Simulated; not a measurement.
# Te6Ag2Cl2Bi4, a composed functional: a self-consistent calculation at fixed positions

Program: an electronic-structure code (development build), plane waves with its own PAW datasets. The cell is a known structure type with other elements put in, at an estimated volume. It was generated, and needn't be a real material.

## Input

Lengths are in Å, energies in eV and positions fractional. Keys for the starting density, mixing and convergence are left out.

```yaml
crystal:
  lattice:
    - [8.22919, 0.0, 0.0]
    - [0.0, 4.238059, 0.0]
    - [-2.616734, 0.0, 11.174052]
  atoms:
    - { symbol: Te, position: [0.04252, 0.25, 0.14656] }
    - { symbol: Te, position: [0.95748, 0.75, 0.85344] }
    - { symbol: Ag, position: [0.05921, 0.25, 0.40581] }
    - { symbol: Ag, position: [0.94079, 0.75, 0.59419] }
    - { symbol: Te, position: [0.6827, 0.25, 0.58521] }
    - { symbol: Te, position: [0.3173, 0.75, 0.41479] }
    - { symbol: Te, position: [0.1993, 0.25, 0.66085] }
    - { symbol: Te, position: [0.8007, 0.75, 0.33915] }
    - { symbol: Cl, position: [0.59583, 0.25, 0.8966] }
    - { symbol: Cl, position: [0.40417, 0.75, 0.1034] }
    - { symbol: Bi, position: [0.53801, 0.25, 0.34548] }
    - { symbol: Bi, position: [0.46199, 0.75, 0.65452] }
    - { symbol: Bi, position: [0.18535, 0.25, 0.9271] }
    - { symbol: Bi, position: [0.81465, 0.75, 0.0729] }
kpoints:
  mp_grid: { grid: [3, 4, 2], shift: [0.5, 0.5, 0.5] }
magnetization:
  spin_polarized: false
scf:
  occupations: { method: fermi_dirac }
  lower_state_search: "off"
hamiltonian:
  pseudopotentials: { kind: paw }
  xc: { exchange: r2scan, correlation: pbesol }
basis:
  ecutwfc: 500
```

## Result

- Free energy: -109131.4484 eV per cell, -7795.1035 eV per atom (its zero depends on the PAW datasets)
- Energy extrapolated to zero smearing: -109131.4467 eV per cell
- Valence electrons: 208
- k-points at the start of the run: 6
- Spin: not polarised

Electrons near each atom are the smooth valence density's integral over a sphere (radii in Å: Te 1.40, Ag 1.40, Cl 1.28, Bi 1.40). The spheres may overlap, only waves up to 11 Å⁻¹ are summed, and the values aren't ionic charges.

| Atom | Electrons |
|---|---|
| Te 1 | 14.24 |
| Te 2 | 14.24 |
| Ag 3 | 18.00 |
| Ag 4 | 18.00 |
| Te 5 | 14.26 |
| Te 6 | 14.26 |
| Te 7 | 14.21 |
| Te 8 | 14.21 |
| Cl 9 | 6.20 |
| Cl 10 | 6.20 |
| Bi 11 | 12.77 |
| Bi 12 | 12.77 |
| Bi 13 | 12.71 |
| Bi 14 | 12.71 |

Long-wave Fourier components of the smooth valence density, as its integral over the cell times exp(-iG·r), in electrons:

| h k l | d, Å | Re | Im |
|---|---|---|---|
| 0 0 1 | 11.174 | -34.4 | 0.00 |
| 1 0 0 | 8.012 | 32.4 | 0.00 |
| 1 0 -1 | 7.354 | 2.29 | 0.00 |
| 1 0 1 | 5.905 | 16.5 | 0.00 |
| 0 0 2 | 5.587 | 15.7 | 0.00 |
| 1 0 -2 | 5.169 | -1.15 | 0.00 |
| 1 0 2 | 4.160 | 14.4 | 0.00 |
| 2 0 -1 | 4.078 | -7.03 | 0.00 |
| 2 0 0 | 4.006 | 15.5 | 0.00 |
| 0 1 1 | 3.963 | -5.42 | 0.00 |
| 0 1 -1 | 3.963 | 5.42 | 0.00 |
| 1 1 0 | 3.746 | -25.2 | 0.00 |
| 1 -1 0 | 3.746 | 25.2 | 0.00 |
| 0 0 3 | 3.725 | 27.2 | 0.00 |

This state isn't known to be the ground state.
